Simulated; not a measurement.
# CuBi4S8K2, r2SCAN: a self-consistent calculation at fixed positions

Program: an electronic-structure code (development build), plane waves with its own PAW datasets. The cell is a crystal's, with a point defect. It was generated, and needn't be a real material.

## Input

Lengths are in Å, energies in eV and positions fractional. Keys for the starting density, mixing and convergence are left out.

```yaml
crystal:
  lattice:
    - [4.115783, 0.101343, 0.081256]
    - [1.884638, -6.447804, 0.261558]
    - [-0.287693, 0.457551, -14.620429]
  atoms:
    - { symbol: Cu, position: [0.896822, 0.29041, 0.020144] }
    - { symbol: Bi, position: [0.393281, 0.217802, 0.826016] }
    - { symbol: Bi, position: [0.639741, 0.763173, 0.316143] }
    - { symbol: S, position: [0.263265, 0.501683, 0.373364] }
    - { symbol: S, position: [0.686653, 0.518285, 0.867655] }
    - { symbol: S, position: [0.210609, 0.459593, 0.632842] }
    - { symbol: S, position: [0.712315, 0.553715, 0.137256] }
    - { symbol: Bi, position: [0.659589, 0.695139, 0.698828] }
    - { symbol: Bi, position: [0.368775, 0.326027, 0.199325] }
    - { symbol: S, position: [0.024001, 0.987159, 0.767354] }
    - { symbol: S, position: [0.953171, 0.062802, 0.280006] }
    - { symbol: K, position: [0.102001, 0.784044, 0.987362] }
    - { symbol: K, position: [0.909629, 0.234246, 0.500337] }
    - { symbol: S, position: [0.459296, 0.155791, 0.010198] }
    - { symbol: S, position: [0.590618, 0.869688, 0.499285] }
kpoints:
  mp_grid: { grid: [5, 3, 2], shift: [0.0, 0.0, 0.5] }
magnetization:
  spin_polarized: false
scf:
  occupations: { method: cold, width: 0.0874 }
  lower_state_search: "off"
hamiltonian:
  pseudopotentials: { kind: paw }
  xc: r2scan
basis:
  ecutwfc: 500
```

## Result

- Free energy: -66614.2318 eV per cell, -4440.9488 eV per atom (its zero depends on the PAW datasets)
- Energy extrapolated to zero smearing: -66614.2326 eV per cell
- Valence electrons: 145
- k-points at the start of the run: 15
- Spin: not polarised

Electrons near each atom are the smooth valence density's integral over a sphere (radii in Å: Cu 1.40, Bi 1.40, S 1.32, K 1.40). The spheres may overlap, only waves up to 11 Å⁻¹ are summed, and the values aren't ionic charges.

| Atom | Electrons |
|---|---|
| Cu 1 | 18.68 |
| Bi 2 | 12.67 |
| Bi 3 | 12.60 |
| S 4 | 5.20 |
| S 5 | 5.30 |
| S 6 | 5.26 |
| S 7 | 5.38 |
| Bi 8 | 12.61 |
| Bi 9 | 12.66 |
| S 10 | 5.36 |
| S 11 | 5.23 |
| K 12 | 7.85 |
| K 13 | 7.86 |
| S 14 | 5.45 |
| S 15 | 5.11 |

Long-wave Fourier components of the smooth valence density, as its integral over the cell times exp(-iG·r), in electrons:

| h k l | d, Å | Re | Im |
|---|---|---|---|
| 0 0 1 | 14.587 | 18.5 | -2.35 |
| 0 0 2 | 7.293 | -5.57 | 3.97 |
| 0 1 0 | 6.482 | -12.3 | -17.4 |
| 0 1 -1 | 6.076 | -1.03 | -28.3 |
| 0 1 1 | 5.782 | -6.81 | -21.2 |
| 0 1 -2 | 5.014 | 6.54 | -28.1 |
| 0 0 3 | 4.862 | 15.3 | -3.86 |
| 0 1 2 | 4.692 | -2.09 | -6.14 |
| 0 1 -3 | 4.021 | -3.57 | 22.7 |
| 1 0 0 | 3.978 | -4.33 | 13.2 |
| 1 1 0 | 3.858 | -9.88 | -12.8 |
| 1 0 -1 | 3.858 | 7.19 | -1.42 |
| 1 0 1 | 3.819 | 9.24 | -1.54 |
| 1 1 -1 | 3.786 | 6.20 | 0.78 |

This state isn't known to be the ground state.
